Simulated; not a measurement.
# Yb2B2Ge6, PBE: a self-consistent calculation at fixed positions

Program: an electronic-structure code (development build), plane waves with its own PAW datasets. The cell is a known structure type with other elements put in, then strained and with its atoms displaced. It was generated, and needn't be a real material.

## Input

Lengths are in Å, energies in eV and positions fractional. Keys for the starting density, mixing and convergence are left out.

```yaml
crystal:
  lattice:
    - [2.808103, 4.875356, 0.064982]
    - [-2.972717, 4.970396, -0.032729]
    - [0.162788, -3.26135, 6.397093]
  atoms:
    - { symbol: Yb, position: [0.998269, 0.999685, 0.996322] }
    - { symbol: Yb, position: [0.502429, 0.508368, 0.506249] }
    - { symbol: B, position: [0.249194, 0.24485, 0.749538] }
    - { symbol: B, position: [0.748963, 0.753294, 0.252617] }
    - { symbol: Ge, position: [0.528913, 0.250166, 0.751877] }
    - { symbol: Ge, position: [0.969068, 0.526558, 0.743599] }
    - { symbol: Ge, position: [0.259575, 0.969484, 0.753304] }
    - { symbol: Ge, position: [0.470962, 0.74693, 0.248647] }
    - { symbol: Ge, position: [0.028769, 0.472791, 0.250226] }
    - { symbol: Ge, position: [0.751143, 0.029337, 0.253437] }
kpoints:
  mp_grid: { grid: [4, 4, 3], shift: [0.5, 0.0, 0.5] }
magnetization:
  spin_polarized: false
scf:
  occupations: { method: fermi_dirac }
  lower_state_search: "off"
hamiltonian:
  pseudopotentials: { kind: paw }
  xc: pbe
basis:
  ecutwfc: 420
```

## Result

- Free energy: -53651.3903 eV per cell, -5365.1390 eV per atom (its zero depends on the PAW datasets)
- Energy extrapolated to zero smearing: -53651.2561 eV per cell
- Valence electrons: 138
- k-points at the start of the run: 24
- Spin: not polarised

Electrons near each atom are the smooth valence density's integral over a sphere (radii in Å: Yb 1.40, B 1.15, Ge 1.40). The spheres may overlap, only waves up to 11 Å⁻¹ are summed, and the values aren't ionic charges.

| Atom | Electrons |
|---|---|
| Yb 1 | 22.48 |
| Yb 2 | 22.52 |
| B 3 | 4.86 |
| B 4 | 4.84 |
| Ge 5 | 13.65 |
| Ge 6 | 13.58 |
| Ge 7 | 13.71 |
| Ge 8 | 13.65 |
| Ge 9 | 13.56 |
| Ge 10 | 13.61 |

Long-wave Fourier components of the smooth valence density, as its integral over the cell times exp(-iG·r), in electrons:

| h k l | d, Å | Re | Im |
|---|---|---|---|
| 0 0 1 | 6.405 | -0.33 | 1.35 |
| 0 1 0 | 4.858 | -0.17 | 1.15 |
| 1 0 0 | 4.795 | -0.66 | 0.70 |
| 1 1 -1 | 4.759 | -0.12 | 0.83 |
| 0 1 -1 | 4.522 | 20.7 | -0.96 |
| 1 1 0 | 4.393 | 19.9 | -1.42 |
| 1 0 -1 | 4.316 | 19.5 | 0.41 |
| 1 0 1 | 3.491 | 51.9 | -1.63 |
| 0 1 1 | 3.438 | 52.8 | -1.03 |
| 1 1 -2 | 3.425 | 52.8 | -1.01 |
| 0 0 2 | 3.203 | -29.4 | -0.38 |
| 0 1 -2 | 3.098 | -0.32 | -2.79 |
| 1 1 1 | 3.040 | 1.10 | 1.26 |
| 1 0 -2 | 2.980 | 0.57 | -0.91 |

This state isn't known to be the ground state.
